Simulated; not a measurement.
# SeLa, HSE06: a self-consistent calculation at fixed positions

Program: an electronic-structure code (development build), plane waves with its own PAW datasets. The cell is a known structure type with other elements put in, at an estimated volume. It was generated, and needn't be a real material.

## Input

Lengths are in Å, energies in eV and positions fractional. Keys for the starting density, mixing and convergence are left out.

```yaml
crystal:
  lattice:
    - [0.0, 3.01724, 3.01724]
    - [3.01724, 0.0, 3.01724]
    - [3.01724, 3.01724, 0.0]
  atoms:
    - { symbol: Se, position: [0.5, 0.5, 0.5] }
    - { symbol: La, position: [0.0, 0.0, 0.0] }
kpoints:
  mp_grid: { grid: [3, 3, 3], shift: [0, 0, 0] }
magnetization:
  spin_polarized: false
scf:
  occupations: { method: fermi_dirac }
hamiltonian:
  pseudopotentials: { kind: paw }
  xc: hse06
basis:
  ecutwfc: 420
```

## Result

The hybrid ran on the mesh above. Its free energy and density were then corrected to a 5×5×5 mesh, by adding the change that a PBE run showed between the two meshes.

- Free energy: -11729.4002 eV per cell, -5864.7001 eV per atom (its zero depends on the PAW datasets)
- Valence electrons: 27
- k-points at the start of the run: 4
- Spin: not polarised

Electrons near each atom are the smooth valence density's integral over a sphere (radii in Å: Se 1.40, La 1.40). The spheres may overlap, only waves up to 11 Å⁻¹ are summed, and the values aren't ionic charges.

| Atom | Electrons |
|---|---|
| Se 1 | 15.22 |
| La 2 | 8.19 |

Long-wave Fourier components of the smooth valence density, as its integral over the cell times exp(-iG·r), in electrons:

| h k l | d, Å | Re | Im |
|---|---|---|---|
| 0 1 0 | 3.484 | -6.96 | 0.00 |
| 1 0 0 | 3.484 | -6.96 | 0.00 |
| 0 0 1 | 3.484 | -6.96 | 0.00 |
| 1 1 1 | 3.484 | -6.96 | 0.00 |
| 0 1 1 | 3.017 | 14.9 | 0.00 |
| 1 0 1 | 3.017 | 14.9 | 0.00 |
| 1 1 0 | 3.017 | 14.9 | 0.00 |
| 1 -1 0 | 2.134 | 10.0 | 0.00 |
| 0 1 -1 | 2.134 | 10.0 | 0.00 |
| 1 0 -1 | 2.134 | 10.0 | 0.00 |
| 1 2 1 | 2.134 | 10.0 | 0.00 |
| 2 1 1 | 2.134 | 10.0 | 0.00 |
| 1 1 2 | 2.134 | 10.0 | 0.00 |
| 0 2 1 | 1.819 | -6.07 | 0.00 |

This state isn't known to be the ground state.
